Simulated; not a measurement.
# V2Te2, r2SCAN: a self-consistent calculation at fixed positions

Program: an electronic-structure code (development build), plane waves with its own PAW datasets. The cell is a known structure type with other elements put in, at an estimated volume. It was generated, and needn't be a real material.

## Input

Lengths are in Å, energies in eV and positions fractional. Keys for the starting density, mixing and convergence are left out.

```yaml
crystal:
  lattice:
    - [2.87307031, 2.87307031, 0.0]
    - [-2.87307031, 2.87307031, 0.0]
    - [0.0, 0.0, 5.74614062]
  atoms:
    - { symbol: V, position: [0.0, 0.0, 0.0], spin: 3.0 }
    - { symbol: V, position: [0.5, 0.5, 0.5], spin: -3.0 }
    - { symbol: Te, position: [0.0, 0.0, 0.5] }
    - { symbol: Te, position: [0.5, 0.5, 0.0] }
kpoints:
  mp_grid: { grid: [5, 5, 3], shift: [0.0, 0.0, 0.0] }
magnetization:
  spin_polarized: true
scf:
  occupations: { method: gaussian, width: 0.0761 }
hamiltonian:
  pseudopotentials: { kind: paw }
  xc: r2scan
basis:
  ecutwfc: 500
```

## Result

- Free energy: -19825.6547 eV per cell, -4956.4137 eV per atom (its zero depends on the PAW datasets)
- Energy extrapolated to zero smearing: -19825.6547 eV per cell
- Valence electrons: 58
- k-points at the start of the run: 12
- Spin: collinear
- Total spin moment of the cell: about 0.0 μB

Electrons near each atom are the smooth valence density's integral over a sphere (radii in Å: V 1.40, Te 1.40). The spheres may overlap, only waves up to 11 Å⁻¹ are summed, and the values aren't ionic charges. The spin moments are the program's own, from other spheres that don't overlap.

| Atom | Electrons | Spin moment, μB |
|---|---|---|
| V 1 | 11.82 | 2.60 |
| V 2 | 11.82 | -2.60 |
| Te 3 | 14.31 | 0.01 |
| Te 4 | 14.31 | -0.01 |

Long-wave Fourier components of the smooth valence density, as the integral over the cell of the density times exp(-iG·r), in electrons:

| h k l | d, Å | Re | Im |
|---|---|---|---|
| 0 1 1 | 3.317 | -2.66 | 0.00 |
| 0 1 -1 | 3.317 | -2.66 | 0.00 |
| 1 0 1 | 3.317 | -2.66 | 0.00 |
| 1 0 -1 | 3.317 | -2.66 | 0.00 |
| 0 0 2 | 2.873 | 34.2 | 0.00 |
| 1 1 0 | 2.873 | 34.2 | 0.00 |
| 1 -1 0 | 2.873 | 34.2 | 0.00 |
| 0 2 0 | 2.032 | 24.0 | 0.00 |
| 1 1 2 | 2.032 | 24.0 | 0.00 |
| 1 1 -2 | 2.032 | 24.0 | 0.00 |
| 1 -1 2 | 2.032 | 24.0 | 0.00 |
| 1 -1 -2 | 2.032 | 24.0 | 0.00 |
| 2 0 0 | 2.032 | 24.0 | 0.00 |
| 1 2 1 | 1.732 | 0.05 | 0.00 |

This state isn't known to be the ground state.
